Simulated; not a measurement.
# Co2Sb4, PBE: a self-consistent calculation at fixed positions

Program: an electronic-structure code (development build), plane waves with its own PAW datasets. The cell is a known structure type with other elements put in, at an estimated volume. It was generated, and needn't be a real material.

## Input

Lengths are in Å, energies in eV and positions fractional. Keys for the starting density, mixing and convergence are left out.

```yaml
crystal:
  lattice:
    - [5.866711, 0.0, 0.0]
    - [0.0, 6.579324, 0.0]
    - [0.0, 0.0, 3.133763]
  atoms:
    - { symbol: Co, position: [0.0, 0.0, 0.0] }
    - { symbol: Co, position: [0.5, 0.5, 0.5] }
    - { symbol: Sb, position: [0.1812, 0.359, 0.0] }
    - { symbol: Sb, position: [0.8188, 0.641, 0.0] }
    - { symbol: Sb, position: [0.6812, 0.141, 0.5] }
    - { symbol: Sb, position: [0.3188, 0.859, 0.5] }
kpoints:
  mp_grid: { grid: [3, 3, 6], shift: [0.5, 0.0, 0.5] }
magnetization:
  spin_polarized: false
scf:
  occupations: { method: fermi_dirac }
  lower_state_search: "off"
hamiltonian:
  pseudopotentials: { kind: paw }
  xc: pbe
basis:
  ecutwfc: 420
```

## Result

- Free energy: -36190.7994 eV per cell, -6031.7999 eV per atom (its zero depends on the PAW datasets)
- Energy extrapolated to zero smearing: -36190.7449 eV per cell
- Valence electrons: 94
- k-points at the start of the run: 12
- Spin: not polarised

Electrons near each atom are the smooth valence density's integral over a sphere (radii in Å: Co 1.39, Sb 1.40). The spheres may overlap, only waves up to 11 Å⁻¹ are summed, and the values aren't ionic charges.

| Atom | Electrons |
|---|---|
| Co 1 | 16.83 |
| Co 2 | 16.83 |
| Sb 3 | 13.19 |
| Sb 4 | 13.19 |
| Sb 5 | 13.19 |
| Sb 6 | 13.19 |

Long-wave Fourier components of the smooth valence density, as its integral over the cell times exp(-iG·r), in electrons:

| h k l | d, Å | Re | Im |
|---|---|---|---|
| 1 1 0 | 4.379 | 17.3 | 0.00 |
| 1 -1 0 | 4.379 | 17.3 | 0.00 |
| 0 2 0 | 3.290 | 18.9 | 0.00 |
| 2 0 0 | 2.933 | 2.45 | 0.00 |
| 1 2 0 | 2.869 | 30.3 | 0.00 |
| 1 -2 0 | 2.869 | -30.3 | 0.00 |
| 0 1 1 | 2.829 | 3.12 | 0.00 |
| 0 1 -1 | 2.829 | 3.12 | 0.00 |
| 1 0 1 | 2.764 | 38.0 | 0.00 |
| 1 0 -1 | 2.764 | 38.0 | 0.00 |
| 2 1 0 | 2.679 | -18.9 | 0.00 |
| 2 -1 0 | 2.679 | 18.9 | 0.00 |
| 1 1 1 | 2.548 | -21.5 | 0.00 |
| 1 1 -1 | 2.548 | -21.5 | 0.00 |

This state isn't known to be the ground state.
